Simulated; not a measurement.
# Cs2NaVCl6, r2SCAN +U: a self-consistent calculation at fixed positions

Program: an electronic-structure code (development build), plane waves with its own PAW datasets. The cell is strained, with displaced atoms. It was generated, and needn't be a real material.

## Input

Lengths are in Å, energies in eV and positions fractional. Keys for the starting density, mixing and convergence are left out.

```yaml
crystal:
  lattice:
    - [-0.130079, 5.300637, 5.223895]
    - [5.274438, -0.05925, 5.153067]
    - [5.084478, 5.039848, 0.13071]
  atoms:
    - { symbol: Cs, position: [0.240306, 0.249657, 0.260661] }
    - { symbol: Cs, position: [0.692399, 0.780987, 0.754755] }
    - { symbol: Na, position: [0.456807, 0.532031, 0.525756] }
    - { symbol: V, position: [0.009259, 0.983209, 0.005724] }
    - { symbol: Cl, position: [0.266834, 0.727728, 0.754642] }
    - { symbol: Cl, position: [0.780465, 0.210832, 0.778175] }
    - { symbol: Cl, position: [0.721576, 0.237683, 0.234097] }
    - { symbol: Cl, position: [0.226717, 0.728902, 0.217343] }
    - { symbol: Cl, position: [0.78806, 0.756542, 0.249002] }
    - { symbol: Cl, position: [0.257884, 0.24547, 0.719335] }
kpoints:
  mp_grid: { grid: [3, 3, 3], shift: [0.0, 0.0, 0.5] }
magnetization:
  spin_polarized: false
scf:
  occupations: { method: fermi_dirac }
  lower_state_search: "off"
hamiltonian:
  pseudopotentials: { kind: paw }
  xc: r2scan
  hubbard:
    projectors: all-electron-ortho-atomic
    sites: [{ species: V, l: d, u_eff: 3.31 }]
basis:
  ecutwfc: 500
```

## Result

- Free energy: -22294.1257 eV per cell, -2229.4126 eV per atom (its zero depends on the PAW datasets)
- Energy extrapolated to zero smearing: -22294.1257 eV per cell
- Valence electrons: 82
- k-points at the start of the run: 14
- Spin: not polarised

Electrons near each atom are the smooth valence density's integral over a sphere (radii in Å: Cs 1.40, Na 1.40, V 1.40, Cl 1.28). The spheres may overlap, only waves up to 11 Å⁻¹ are summed, and the values aren't ionic charges.

| Atom | Electrons |
|---|---|
| Cs 1 | 6.69 |
| Cs 2 | 6.69 |
| Na 3 | 8.48 |
| V 4 | 11.90 |
| Cl 5 | 6.30 |
| Cl 6 | 6.25 |
| Cl 7 | 6.23 |
| Cl 8 | 6.30 |
| Cl 9 | 6.30 |
| Cl 10 | 6.26 |

Eigenvalues of the Hubbard occupation matrices (for one spin):

- V 4 3d: 0.08 0.10 0.18 0.31 0.99

Long-wave Fourier components of the smooth valence density, as the integral over the cell of the density times exp(-iG·r), in electrons:

| h k l | d, Å | Re | Im |
|---|---|---|---|
| 1 0 0 | 6.165 | 2.93 | -3.47 |
| 0 1 0 | 6.052 | 5.23 | 2.67 |
| 1 1 1 | 5.968 | 12.2 | 1.81 |
| 0 0 1 | 5.767 | 4.81 | 0.94 |
| 0 1 1 | 5.237 | 16.9 | 1.34 |
| 1 0 1 | 5.189 | 18.5 | -1.67 |
| 1 1 0 | 5.120 | 17.5 | 4.86 |
| 1 -1 0 | 3.805 | 15.0 | 5.65 |
| 2 1 1 | 3.719 | 16.3 | 5.45 |
| 1 2 1 | 3.686 | 15.1 | -0.14 |
| 1 0 -1 | 3.637 | 14.7 | 6.80 |
| 1 1 2 | 3.578 | 16.4 | -4.82 |
| 0 1 -1 | 3.575 | 15.8 | 0.77 |
| 2 0 1 | 3.214 | -0.33 | -3.68 |

This state isn't known to be the ground state.
